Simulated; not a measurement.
# B2Ru3Se, revPBE: a self-consistent calculation at fixed positions

Program: an electronic-structure code (development build), plane waves with its own PAW datasets. The cell is a known structure type with other elements put in, at an estimated volume. It was generated, and needn't be a real material.

## Input

Lengths are in Å, energies in eV and positions fractional. Keys for the starting density, mixing and convergence are left out.

```yaml
crystal:
  lattice:
    - [2.73437546, 4.73607543, 0.0]
    - [-2.73437546, 4.73607543, 0.0]
    - [0.0, 0.0, 3.01796594]
  atoms:
    - { symbol: B, position: [0.3333, 0.3334, 0.0] }
    - { symbol: B, position: [0.6666, 0.6667, 0.0] }
    - { symbol: Ru, position: [0.5, 0.5, 0.5] }
    - { symbol: Ru, position: [0.5, 0.0, 0.5] }
    - { symbol: Ru, position: [0.0, 0.5, 0.5] }
    - { symbol: Se, position: [0.0, 0.0, 0.0] }
kpoints:
  mp_grid: { grid: [4, 4, 6], shift: [0.0, 0.0, 0.0] }
magnetization:
  spin_polarized: false
scf:
  occupations: { method: fermi_dirac, width: 0.0229 }
  lower_state_search: "off"
hamiltonian:
  pseudopotentials: { kind: paw }
  xc: revpbe
basis:
  ecutwfc: 420
```

## Result

- Free energy: -23436.3028 eV per cell, -3906.0505 eV per atom (its zero depends on the PAW datasets)
- Energy extrapolated to zero smearing: -23436.2953 eV per cell
- Valence electrons: 70
- k-points at the start of the run: 28
- Spin: not polarised

Electrons near each atom are the smooth valence density's integral over a sphere (radii in Å: B 1.15, Ru 1.40, Se 1.40). The spheres may overlap, only waves up to 11 Å⁻¹ are summed, and the values aren't ionic charges.

| Atom | Electrons |
|---|---|
| B 1 | 3.14 |
| B 2 | 3.14 |
| Ru 3 | 15.44 |
| Ru 4 | 15.44 |
| Ru 5 | 15.44 |
| Se 6 | 14.63 |

Long-wave Fourier components of the smooth valence density, as its integral over the cell times exp(-iG·r), in electrons:

| h k l | d, Å | Re | Im |
|---|---|---|---|
| 0 1 0 | 4.736 | -1.70 | 0.00 |
| 1 0 0 | 4.736 | -1.70 | 0.00 |
| 1 1 0 | 4.736 | -1.70 | 0.00 |
| 0 0 1 | 3.018 | -15.5 | 0.00 |
| 1 -1 0 | 2.734 | 3.61 | 0.00 |
| 1 2 0 | 2.734 | 3.61 | 0.00 |
| 2 1 0 | 2.734 | 3.61 | 0.00 |
| 0 1 1 | 2.545 | 16.7 | 0.00 |
| 0 1 -1 | 2.545 | 16.7 | 0.00 |
| 1 0 1 | 2.545 | 16.7 | 0.00 |
| 1 0 -1 | 2.545 | 16.7 | 0.00 |
| 1 1 1 | 2.545 | 16.7 | 0.00 |
| 1 1 -1 | 2.545 | 16.7 | 0.00 |
| 0 2 0 | 2.368 | 30.5 | 0.00 |

This state isn't known to be the ground state.
